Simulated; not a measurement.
# C4OSiH10, r2SCAN: a self-consistent calculation at fixed positions

Program: an electronic-structure code (development build), plane waves with its own PAW datasets. The system is an isolated atom, molecule or cluster in a periodic box.

## Input

Lengths are in Å, energies in eV and positions fractional. Keys for the starting density, mixing and convergence are left out.

```yaml
crystal:
  lattice:
    - [12.058886, 0.0, 0.0]
    - [0.0, 10.509132, 0.0]
    - [0.0, 0.0, 11.487421]
  atoms:
    - { symbol: C, position: [0.494573853, 0.457943414, 0.411327201] }
    - { symbol: C, position: [0.398422356, 0.442559042, 0.484427202] }
    - { symbol: C, position: [0.408713071, 0.548440148, 0.57917162] }
    - { symbol: O, position: [0.466015002, 0.51639005, 0.666038476] }
    - { symbol: Si, position: [0.604647723, 0.476781648, 0.618291024] }
    - { symbol: C, position: [0.60132763, 0.502571153, 0.448835703] }
    - { symbol: H, position: [0.470359761, 0.521364153, 0.330775579] }
    - { symbol: H, position: [0.502976164, 0.366723716, 0.36868362] }
    - { symbol: H, position: [0.326483318, 0.457080041, 0.438938215] }
    - { symbol: H, position: [0.406849344, 0.366169917, 0.530086955] }
    - { symbol: H, position: [0.431239278, 0.638432694, 0.527652101] }
    - { symbol: H, position: [0.315100272, 0.573906565, 0.607943996] }
    - { symbol: H, position: [0.634274323, 0.361567306, 0.641788277] }
    - { symbol: H, position: [0.684899728, 0.557969107, 0.669224421] }
    - { symbol: H, position: [0.609077964, 0.60113162, 0.430598015] }
    - { symbol: H, position: [0.670546838, 0.446295141, 0.404580664] }
kpoints:
  mp_grid: { grid: [1, 1, 1], shift: [0.0, 0.0, 0.0] }
magnetization:
  spin_polarized: false
scf:
  occupations: { method: cold, width: 0.0581 }
  lower_state_search: "off"
hamiltonian:
  pseudopotentials: { kind: paw }
  xc: r2scan
basis:
  ecutwfc: 500
```

## Result

- Free energy: -2372.3768 eV per cell, -148.2735 eV per atom (its zero depends on the PAW datasets)
- Energy extrapolated to zero smearing: -2372.3768 eV per cell
- Valence electrons: 36
- k-points at the start of the run: 1
- Spin: not polarised

Electrons near each atom are the smooth valence density's integral over a sphere (radii in Å: C 1.06, O 0.95, Si 1.40, H 0.66). The spheres may overlap, only waves up to 11 Å⁻¹ are summed, and the values aren't ionic charges.

| Atom | Electrons |
|---|---|
| C 1 | 4.87 |
| C 2 | 5.01 |
| C 3 | 5.14 |
| O 4 | 6.09 |
| Si 5 | 4.49 |
| C 6 | 4.62 |
| H 7 | 0.80 |
| H 8 | 0.91 |
| H 9 | 0.97 |
| H 10 | 1.07 |
| H 11 | 0.85 |
| H 12 | 0.78 |
| H 13 | 0.87 |
| H 14 | 0.78 |
| H 15 | 0.92 |
| H 16 | 0.81 |

Long-wave Fourier components of the smooth valence density, as its integral over the cell times exp(-iG·r), in electrons:

| h k l | d, Å | Re | Im |
|---|---|---|---|
| 1 0 0 | 12.059 | -28.7 | -1.08 |
| 0 0 1 | 11.487 | -27.2 | 5.53 |
| 0 1 0 | 10.509 | -32.0 | -1.55 |
| 1 0 1 | 8.318 | 22.3 | -2.67 |
| 1 0 -1 | 8.318 | 20.7 | 5.56 |
| 1 1 0 | 7.923 | 26.0 | 2.31 |
| 1 -1 0 | 7.923 | 25.2 | -0.37 |
| 0 1 1 | 7.754 | 22.2 | -3.56 |
| 0 1 -1 | 7.754 | 25.8 | 6.49 |
| 1 1 1 | 6.522 | -18.5 | 2.53 |
| 1 1 -1 | 6.522 | -19.8 | -7.34 |
| 1 -1 1 | 6.522 | -21.3 | 2.83 |
| 1 -1 -1 | 6.522 | -16.6 | -2.74 |
| 2 0 0 | 6.029 | 13.3 | 3.04 |

This state isn't known to be the ground state.
